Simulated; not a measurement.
# Pd2Eu, PBE: a self-consistent calculation at fixed positions

Program: an electronic-structure code (development build), plane waves with its own PAW datasets. The cell is a known structure type with other elements put in, at an estimated volume. It was generated, and needn't be a real material.

## Input

Lengths are in Å, energies in eV and positions fractional. Keys for the starting density, mixing and convergence are left out.

```yaml
crystal:
  lattice:
    - [0.0, 4.21969257, 0.0]
    - [4.21969257, 0.0, 0.0]
    - [2.10984628, 2.10984628, -5.13837886]
  atoms:
    - { symbol: Pd, position: [0.75, 0.25, 0.5] }
    - { symbol: Pd, position: [0.25, 0.75, 0.5] }
    - { symbol: Eu, position: [0.0, 0.0, 0.0] }
kpoints:
  mp_grid: { grid: [5, 5, 4], shift: [0.0, 0.0, 0.0] }
magnetization:
  spin_polarized: true
scf:
  occupations: { method: fermi_dirac }
hamiltonian:
  pseudopotentials: { kind: paw }
  xc: pbe
basis:
  ecutwfc: 420
```

## Result

- Free energy: -22712.6331 eV per cell, -7570.8777 eV per atom (its zero depends on the PAW datasets)
- Energy extrapolated to zero smearing: -22712.5636 eV per cell
- Valence electrons: 53
- k-points at the start of the run: 33
- Spin: collinear
- Total spin moment of the cell: about 6.9 μB

Electrons near each atom are the smooth valence density's integral over a sphere (radii in Å: Pd 1.40, Eu 1.40). The spheres may overlap, only waves up to 11 Å⁻¹ are summed, and the values aren't ionic charges. The spin moments are the program's own, from other spheres that don't overlap.

| Atom | Electrons | Spin moment, μB |
|---|---|---|
| Pd 1 | 17.03 | -0.04 |
| Pd 2 | 17.03 | -0.04 |
| Eu 3 | 14.68 | 6.77 |

Long-wave Fourier components of the smooth valence density, as its integral over the cell times exp(-iG·r), in electrons:

| h k l | d, Å | Re | Im |
|---|---|---|---|
| 0 0 1 | 5.138 | -17.5 | 0.00 |
| 0 1 0 | 3.903 | 11.7 | 0.00 |
| 1 0 0 | 3.903 | 11.7 | 0.00 |
| 0 1 1 | 3.903 | 11.7 | 0.00 |
| 1 0 1 | 3.903 | 11.7 | 0.00 |
| 1 -1 0 | 2.984 | -13.4 | 0.00 |
| 1 1 1 | 2.984 | -13.4 | 0.00 |
| 0 1 -1 | 2.659 | 8.69 | 0.00 |
| 1 0 -1 | 2.659 | 8.69 | 0.00 |
| 0 1 2 | 2.659 | 8.69 | 0.00 |
| 1 0 2 | 2.659 | 8.69 | 0.00 |
| 1 1 0 | 2.580 | 28.8 | 0.00 |
| 1 1 2 | 2.580 | 28.8 | 0.00 |
| 1 -1 1 | 2.580 | 28.8 | 0.00 |

This state isn't known to be the ground state.
